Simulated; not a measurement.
# Lu2B6Mo2, PBE: a self-consistent calculation at fixed positions

Program: an electronic-structure code (development build), plane waves with its own PAW datasets. The cell is a known structure type with other elements put in, at an estimated volume. It was generated, and needn't be a real material.

## Input

Lengths are in Å, energies in eV and positions fractional. Keys for the starting density, mixing and convergence are left out.

```yaml
crystal:
  lattice:
    - [6.675755, 0.0, 0.0]
    - [0.0, 3.098278, 0.0]
    - [-1.066764, 0.0, 5.196854]
  atoms:
    - { symbol: Lu, position: [0.2909, 0.25, 0.8236] }
    - { symbol: Lu, position: [0.7091, 0.75, 0.1764] }
    - { symbol: B, position: [0.992, 0.25, 0.41] }
    - { symbol: B, position: [0.008, 0.75, 0.59] }
    - { symbol: Mo, position: [0.7783, 0.25, 0.6903] }
    - { symbol: Mo, position: [0.2217, 0.75, 0.3097] }
    - { symbol: B, position: [0.996, 0.25, 0.085] }
    - { symbol: B, position: [0.004, 0.75, 0.915] }
    - { symbol: B, position: [0.475, 0.25, 0.416] }
    - { symbol: B, position: [0.525, 0.75, 0.584] }
kpoints:
  mp_grid: { grid: [3, 6, 4], shift: [0.5, 0.5, 0.0] }
magnetization:
  spin_polarized: false
scf:
  occupations: { method: fermi_dirac }
  lower_state_search: "off"
hamiltonian:
  pseudopotentials: { kind: paw }
  xc: pbe
basis:
  ecutwfc: 420
```

## Result

- Free energy: -40318.8344 eV per cell, -4031.8834 eV per atom (its zero depends on the PAW datasets)
- Energy extrapolated to zero smearing: -40318.7950 eV per cell
- Valence electrons: 96
- k-points at the start of the run: 21
- Spin: not polarised

Electrons near each atom are the smooth valence density's integral over a sphere (radii in Å: Lu 1.40, B 1.15, Mo 1.40). The spheres may overlap, only waves up to 11 Å⁻¹ are summed, and the values aren't ionic charges.

| Atom | Electrons |
|---|---|
| Lu 1 | 23.21 |
| Lu 2 | 23.21 |
| B 3 | 3.46 |
| B 4 | 3.46 |
| Mo 5 | 13.16 |
| Mo 6 | 13.16 |
| B 7 | 3.46 |
| B 8 | 3.46 |
| B 9 | 3.23 |
| B 10 | 3.23 |

Long-wave Fourier components of the smooth valence density, as its integral over the cell times exp(-iG·r), in electrons:

| h k l | d, Å | Re | Im |
|---|---|---|---|
| 1 0 0 | 6.539 | -2.10 | 0.00 |
| 0 0 1 | 5.197 | 7.06 | 0.00 |
| 1 0 -1 | 4.537 | -18.7 | 0.00 |
| 1 0 1 | 3.720 | 13.7 | 0.00 |
| 2 0 0 | 3.270 | -38.0 | 0.00 |
| 2 0 -1 | 3.059 | 9.23 | 0.00 |
| 1 1 0 | 2.800 | -17.9 | 0.00 |
| 1 -1 0 | 2.800 | 17.9 | 0.00 |
| 0 1 1 | 2.661 | 37.4 | 0.00 |
| 0 1 -1 | 2.661 | -37.4 | 0.00 |
| 1 0 -2 | 2.601 | -29.1 | 0.00 |
| 0 0 2 | 2.598 | -25.3 | 0.00 |
| 1 1 -1 | 2.559 | -11.6 | 0.00 |
| 1 -1 -1 | 2.559 | 11.6 | 0.00 |

This state isn't known to be the ground state.
